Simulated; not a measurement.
# Cu2O2, PBE +U: a self-consistent calculation at fixed positions

Program: an electronic-structure code (development build), plane waves with its own PAW datasets. The cell is a known structure type with other elements put in, at an estimated volume. It was generated, and needn't be a real material.

## Input

Lengths are in Å, energies in eV and positions fractional. Keys for the starting density, mixing and convergence are left out.

```yaml
crystal:
  lattice:
    - [2.28316827, 2.28316827, 0.0]
    - [-2.28316827, 2.28316827, 0.0]
    - [0.0, 0.0, 4.56633654]
  atoms:
    - { symbol: Cu, position: [0.0, 0.0, 0.0], spin: 1.0 }
    - { symbol: Cu, position: [0.5, 0.5, 0.5], spin: 1.0 }
    - { symbol: O, position: [0.5, 0.0, 0.25] }
    - { symbol: O, position: [0.0, 0.5, 0.75] }
kpoints:
  mp_grid: { grid: [6, 6, 4], shift: [0.5, 0.5, 0.5] }
magnetization:
  spin_polarized: true
scf:
  occupations: { method: fermi_dirac, width: 0.0368 }
hamiltonian:
  pseudopotentials: { kind: paw }
  xc: pbe
  hubbard:
    projectors: all-electron-ortho-atomic
    sites: [{ species: Cu, l: d, u_eff: 4.04 }]
basis:
  ecutwfc: 420
```

## Result

- Free energy: -14379.9387 eV per cell, -3594.9847 eV per atom (its zero depends on the PAW datasets)
- Energy extrapolated to zero smearing: -14379.9304 eV per cell
- Valence electrons: 50
- k-points at the start of the run: 12
- Spin: collinear
- Total spin moment of the cell: about 0.8 μB

Electrons near each atom are the smooth valence density's integral over a sphere (radii in Å: Cu 1.40, O 0.95). The spheres may overlap, only waves up to 11 Å⁻¹ are summed, and the values aren't ionic charges. The spin moments are the program's own, from other spheres that don't overlap.

| Atom | Electrons | Spin moment, μB |
|---|---|---|
| Cu 1 | 18.91 | 0.21 |
| Cu 2 | 18.91 | 0.21 |
| O 3 | 5.60 | 0.18 |
| O 4 | 5.60 | 0.18 |

Long-wave Fourier components of the smooth valence density, as its integral over the cell times exp(-iG·r), in electrons:

| h k l | d, Å | Re | Im |
|---|---|---|---|
| 0 1 1 | 2.636 | 27.3 | -8.04 |
| 0 1 -1 | 2.636 | 27.3 | 8.04 |
| 1 0 1 | 2.636 | 27.3 | 8.04 |
| 1 0 -1 | 2.636 | 27.3 | -8.04 |
| 0 0 2 | 2.283 | 18.1 | 0.00 |
| 1 1 0 | 2.283 | 18.1 | 0.00 |
| 1 -1 0 | 2.283 | 18.1 | 0.00 |
| 0 2 0 | 1.614 | 22.9 | 0.00 |
| 1 1 2 | 1.614 | 22.9 | 0.00 |
| 1 1 -2 | 1.614 | 22.9 | 0.00 |
| 1 -1 2 | 1.614 | 22.9 | 0.00 |
| 1 -1 -2 | 1.614 | 22.9 | 0.00 |
| 2 0 0 | 1.614 | 22.9 | 0.00 |
| 0 1 3 | 1.377 | 15.5 | 2.86 |

This state isn't known to be the ground state.
